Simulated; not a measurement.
# Cu4Sn5Sm2, PBE: a self-consistent calculation at fixed positions

Program: an electronic-structure code (development build), plane waves with its own PAW datasets. The cell is disordered. It was generated, and needn't be a real material.

## Input

Lengths are in Å, energies in eV and positions fractional. Keys for the starting density, mixing and convergence are left out.

```yaml
crystal:
  lattice:
    - [5.836703, -0.451323, -0.48803]
    - [-1.289803, 7.640237, -0.049665]
    - [-0.031573, 0.201162, 5.763551]
  atoms:
    - { symbol: Cu, position: [0.037003, 0.745066, 0.053066] }
    - { symbol: Sn, position: [0.156625, 0.105564, 0.223056] }
    - { symbol: Cu, position: [0.191454, 0.150615, 0.704411] }
    - { symbol: Sm, position: [0.371233, 0.511964, 0.949326] }
    - { symbol: Sm, position: [0.649227, 0.044483, 0.379463] }
    - { symbol: Sn, position: [0.188781, 0.68804, 0.500091] }
    - { symbol: Sn, position: [0.745226, 0.695898, 0.61181] }
    - { symbol: Sn, position: [0.790455, 0.983318, 0.894286] }
    - { symbol: Sn, position: [0.850028, 0.345759, 0.753301] }
    - { symbol: Cu, position: [0.477631, 0.382256, 0.446676] }
    - { symbol: Cu, position: [0.920981, 0.414377, 0.223236] }
kpoints:
  mp_grid: { grid: [3, 3, 3], shift: [0.0, 0.0, 0.5] }
magnetization:
  spin_polarized: false
scf:
  occupations: { method: fermi_dirac }
  lower_state_search: "off"
hamiltonian:
  pseudopotentials: { kind: paw }
  xc: pbe
basis:
  ecutwfc: 420
```

## Result

- Free energy: -73101.2689 eV per cell, -6645.5699 eV per atom (its zero depends on the PAW datasets)
- Energy extrapolated to zero smearing: -73100.4346 eV per cell
- Valence electrons: 178
- k-points at the start of the run: 14
- Spin: not polarised

Electrons near each atom are the smooth valence density's integral over a sphere (radii in Å: Cu 1.40, Sn 1.40, Sm 1.40). The spheres may overlap, only waves up to 11 Å⁻¹ are summed, and the values aren't ionic charges.

| Atom | Electrons |
|---|---|
| Cu 1 | 18.37 |
| Sn 2 | 12.33 |
| Cu 3 | 18.35 |
| Sm 4 | 13.72 |
| Sm 5 | 13.79 |
| Sn 6 | 12.28 |
| Sn 7 | 12.42 |
| Sn 8 | 12.47 |
| Sn 9 | 12.30 |
| Cu 10 | 18.43 |
| Cu 11 | 18.35 |

Long-wave Fourier components of the smooth valence density, as the integral over the cell of the density times exp(-iG·r), in electrons:

| h k l | d, Å | Re | Im |
|---|---|---|---|
| 0 1 0 | 7.521 | -13.0 | -14.2 |
| 0 0 1 | 5.743 | -8.39 | -1.82 |
| 1 0 0 | 5.680 | 25.1 | -1.46 |
| 1 -1 0 | 5.165 | 10.0 | -8.67 |
| 0 1 1 | 4.580 | 2.01 | 20.2 |
| 0 1 -1 | 4.549 | 4.30 | 7.81 |
| 1 0 -1 | 4.226 | 28.6 | 2.69 |
| 1 1 0 | 4.087 | 2.66 | 12.5 |
| 1 -1 -1 | 4.011 | 4.78 | -17.6 |
| 1 0 1 | 3.874 | 27.7 | -6.14 |
| 0 2 0 | 3.760 | 1.23 | -4.54 |
| 1 -1 1 | 3.690 | -13.1 | 31.3 |
| 1 -2 0 | 3.550 | 7.43 | 21.4 |
| 1 1 -1 | 3.426 | -3.75 | 6.43 |

This state isn't known to be the ground state. Spin polarisation was switched off, and a magnetic state may lie much lower.
